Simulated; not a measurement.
# PH5F, a composed functional: a self-consistent calculation at fixed positions

Program: an electronic-structure code (development build), plane waves with its own PAW datasets. The system is an isolated atom, molecule or cluster in a periodic box.

## Input

Lengths are in Å, energies in eV and positions fractional. Keys for the starting density, mixing and convergence are left out.

```yaml
crystal:
  lattice:
    - [14.681637, 0.0, 0.0]
    - [0.0, 14.681637, 0.0]
    - [0.0, 0.0, 14.681637]
  atoms:
    - { symbol: P, position: [0.5, 0.5, 0.5] }
    - { symbol: H, position: [0.591517755, 0.5, 0.5] }
    - { symbol: H, position: [0.5, 0.591517755, 0.5] }
    - { symbol: H, position: [0.408482245, 0.5, 0.5] }
    - { symbol: H, position: [0.5, 0.408482245, 0.5] }
    - { symbol: H, position: [0.5, 0.5, 0.591517755] }
    - { symbol: F, position: [0.5, 0.5, 0.395556816] }
kpoints:
  mp_grid: { grid: [1, 1, 1], shift: [0.0, 0.0, 0.0] }
magnetization:
  spin_polarized: true
scf:
  occupations: { method: fermi_dirac }
hamiltonian:
  pseudopotentials: { kind: paw }
  xc: { exchange: r2scan, correlation: pbe }
basis:
  ecutwfc: 500
```

## Result

- Free energy: -1645.7703 eV per cell, -235.1100 eV per atom (its zero depends on the PAW datasets)
- Energy extrapolated to zero smearing: -1645.7702 eV per cell
- Valence electrons: 17
- k-points at the start of the run: 1
- Spin: collinear
- Total spin moment of the cell: about 1.0 μB

Electrons near each atom are the smooth valence density's integral over a sphere (radii in Å: P 1.39, H 0.66, F 0.96). The spheres may overlap, only waves up to 11 Å⁻¹ are summed, and the values aren't ionic charges. The spin moments are the program's own, from other spheres that don't overlap.

| Atom | Electrons | Spin moment, μB |
|---|---|---|
| P 1 | 7.90 | 0.00 |
| H 2 | 0.80 | 0.15 |
| H 3 | 0.80 | 0.15 |
| H 4 | 0.80 | 0.15 |
| H 5 | 0.80 | 0.15 |
| H 6 | 0.88 | -0.01 |
| F 7 | 6.95 | -0.01 |

Long-wave Fourier components of the smooth valence density, as its integral over the cell times exp(-iG·r), in electrons:

| h k l | d, Å | Re | Im |
|---|---|---|---|
| 0 0 1 | 14.682 | -15.0 | -3.76 |
| 0 1 0 | 14.682 | -16.3 | 0.00 |
| 1 0 0 | 14.682 | -16.3 | 0.00 |
| 0 1 1 | 10.382 | 14.3 | 3.72 |
| 0 1 -1 | 10.382 | 14.3 | -3.72 |
| 1 0 1 | 10.382 | 14.3 | 3.72 |
| 1 0 -1 | 10.382 | 14.3 | -3.72 |
| 1 1 0 | 10.382 | 15.7 | 0.00 |
| 1 -1 0 | 10.382 | 15.7 | 0.00 |
| 1 1 1 | 8.476 | -13.7 | -3.67 |
| 1 1 -1 | 8.476 | -13.7 | 3.67 |
| 1 -1 1 | 8.476 | -13.7 | -3.67 |
| 1 -1 -1 | 8.476 | -13.7 | 3.67 |
| 0 0 2 | 7.341 | 9.80 | 5.68 |

This state isn't known to be the ground state.
